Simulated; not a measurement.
# C4O7Rb4, PBE: a self-consistent calculation at fixed positions

Program: an electronic-structure code (development build), plane waves with its own PAW datasets. The cell is a crystal's, with a point defect. It was generated, and needn't be a real material.

## Input

Lengths are in Å, energies in eV and positions fractional. Keys for the starting density, mixing and convergence are left out.

```yaml
crystal:
  lattice:
    - [11.443542, -0.134154, -0.065756]
    - [-0.074811, 6.408778, 0.04314]
    - [-0.0211, 0.024824, 3.655454]
  atoms:
    - { symbol: C, position: [0.44262, 0.061033, 0.998341] }
    - { symbol: C, position: [0.560636, 0.94005, 0.000711] }
    - { symbol: C, position: [0.939182, 0.440896, 0.991229] }
    - { symbol: C, position: [0.058748, 0.563485, 0.9972] }
    - { symbol: O, position: [0.453496, 0.258047, 0.00154] }
    - { symbol: O, position: [0.54758, 0.740784, 0.996175] }
    - { symbol: O, position: [0.953148, 0.24023, 0.0081] }
    - { symbol: O, position: [0.34906, 0.969802, 0.991457] }
    - { symbol: O, position: [0.654194, 0.030406, 0.00298] }
    - { symbol: O, position: [0.849313, 0.530289, 0.997415] }
    - { symbol: O, position: [0.15236, 0.46975, 0.995956] }
    - { symbol: Rb, position: [0.349275, 0.592851, 0.498306] }
    - { symbol: Rb, position: [0.652676, 0.413647, 0.501972] }
    - { symbol: Rb, position: [0.845401, 0.902835, 0.499711] }
    - { symbol: Rb, position: [0.150638, 0.092444, 0.506285] }
kpoints:
  mp_grid: { grid: [2, 3, 5], shift: [0.0, 0.5, 0.5] }
magnetization:
  spin_polarized: false
scf:
  occupations: { method: fermi_dirac }
  lower_state_search: "off"
hamiltonian:
  pseudopotentials: { kind: paw }
  xc: pbe
basis:
  ecutwfc: 420
```

## Result

- Free energy: -18046.9740 eV per cell, -1203.1316 eV per atom (its zero depends on the PAW datasets)
- Energy extrapolated to zero smearing: -18046.9357 eV per cell
- Valence electrons: 94
- k-points at the start of the run: 16
- Spin: not polarised

Electrons near each atom are the smooth valence density's integral over a sphere (radii in Å: C 1.06, O 0.95, Rb 1.40). The spheres may overlap, only waves up to 11 Å⁻¹ are summed, and the values aren't ionic charges.

| Atom | Electrons |
|---|---|
| C 1 | 5.79 |
| C 2 | 5.74 |
| C 3 | 5.75 |
| C 4 | 4.64 |
| O 5 | 5.94 |
| O 6 | 5.92 |
| O 7 | 5.89 |
| O 8 | 6.04 |
| O 9 | 6.04 |
| O 10 | 6.07 |
| O 11 | 5.93 |
| Rb 12 | 7.46 |
| Rb 13 | 7.46 |
| Rb 14 | 7.46 |
| Rb 15 | 7.45 |

Long-wave Fourier components of the smooth valence density, as its integral over the cell times exp(-iG·r), in electrons:

| h k l | d, Å | Re | Im |
|---|---|---|---|
| 1 0 0 | 11.441 | -5.61 | 2.07 |
| 0 1 0 | 6.407 | -0.65 | -5.08 |
| 2 0 0 | 5.720 | 7.04 | 2.98 |
| 1 -1 0 | 5.646 | -7.82 | 5.30 |
| 1 1 0 | 5.535 | -11.5 | -5.19 |
| 2 -1 0 | 4.317 | 3.76 | 4.46 |
| 2 1 0 | 4.219 | -4.55 | -4.27 |
| 3 0 0 | 3.813 | -3.05 | 3.14 |
| 0 0 1 | 3.655 | 25.0 | 0.60 |
| 1 0 -1 | 3.493 | -4.88 | 1.46 |
| 1 0 1 | 3.470 | -4.06 | 1.38 |
| 3 -1 0 | 3.311 | 2.92 | 2.46 |
| 3 1 0 | 3.244 | -3.70 | -3.04 |
| 0 2 0 | 3.204 | 16.7 | -1.13 |

This state isn't known to be the ground state.
